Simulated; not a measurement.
# Li2B2H8, PBE: a self-consistent calculation at fixed positions

Program: an electronic-structure code (development build), plane waves with its own PAW datasets. The cell is disordered. It was generated, and needn't be a real material.

## Input

Lengths are in Å, energies in eV and positions fractional. Keys for the starting density, mixing and convergence are left out.

```yaml
crystal:
  lattice:
    - [4.994491, -0.085824, -0.568978]
    - [0.492064, 4.992411, 0.561001]
    - [-0.457631, 0.851996, 4.904718]
  atoms:
    - { symbol: Li, position: [0.336301, 0.513304, 0.93376] }
    - { symbol: Li, position: [0.89307, 0.658707, 0.26137] }
    - { symbol: B, position: [0.877338, 0.923692, 0.686325] }
    - { symbol: B, position: [0.377709, 0.004731, 0.523327] }
    - { symbol: H, position: [0.043826, 0.163784, 0.928584] }
    - { symbol: H, position: [0.33772, 0.414904, 0.493119] }
    - { symbol: H, position: [0.72959, 0.12844, 0.203259] }
    - { symbol: H, position: [0.029541, 0.205143, 0.24486] }
    - { symbol: H, position: [0.600418, 0.194827, 0.786596] }
    - { symbol: H, position: [0.097125, 0.242326, 0.620295] }
    - { symbol: H, position: [0.426375, 0.818419, 0.225411] }
    - { symbol: H, position: [0.644158, 0.561627, 0.624447] }
kpoints:
  mp_grid: { grid: [4, 4, 4], shift: [0.0, 0.5, 0.0] }
magnetization:
  spin_polarized: false
scf:
  occupations: { method: fermi_dirac }
  lower_state_search: "off"
hamiltonian:
  pseudopotentials: { kind: paw }
  xc: pbe
basis:
  ecutwfc: 420
```

## Result

- Free energy: -833.9102 eV per cell, -69.4925 eV per atom (its zero depends on the PAW datasets)
- Energy extrapolated to zero smearing: -833.8674 eV per cell
- Valence electrons: 20
- k-points at the start of the run: 32
- Spin: not polarised

Electrons near each atom are the smooth valence density's integral over a sphere (radii in Å: Li 1.40, B 1.15, H 0.66). The spheres may overlap, only waves up to 11 Å⁻¹ are summed, and the values aren't ionic charges.

| Atom | Electrons |
|---|---|
| Li 1 | 2.38 |
| Li 2 | 2.35 |
| B 3 | 2.03 |
| B 4 | 2.03 |
| H 5 | 0.48 |
| H 6 | 0.50 |
| H 7 | 0.49 |
| H 8 | 0.50 |
| H 9 | 0.48 |
| H 10 | 0.50 |
| H 11 | 0.52 |
| H 12 | 0.48 |

Long-wave Fourier components of the smooth valence density, as its integral over the cell times exp(-iG·r), in electrons:

| h k l | d, Å | Re | Im |
|---|---|---|---|
| 1 0 0 | 4.879 | 0.36 | -0.52 |
| 0 1 0 | 4.821 | 0.96 | 0.02 |
| 0 0 1 | 4.684 | -1.64 | 0.76 |
| 0 1 1 | 3.985 | -0.78 | 0.51 |
| 1 0 -1 | 3.855 | -0.37 | 0.75 |
| 1 1 0 | 3.676 | -0.59 | 1.14 |
| 1 -1 -1 | 3.232 | 1.09 | 0.26 |
| 1 -1 0 | 3.226 | 2.03 | 1.26 |
| 1 0 1 | 3.044 | 1.00 | -1.65 |
| 0 1 -1 | 2.959 | -3.09 | -0.69 |
| 1 1 1 | 2.958 | 0.96 | 3.35 |
| 1 1 -1 | 2.830 | 3.20 | -0.58 |
| 0 2 1 | 2.451 | -1.37 | 0.98 |
| 2 0 0 | 2.440 | 0.28 | 3.36 |

This state isn't known to be the ground state.
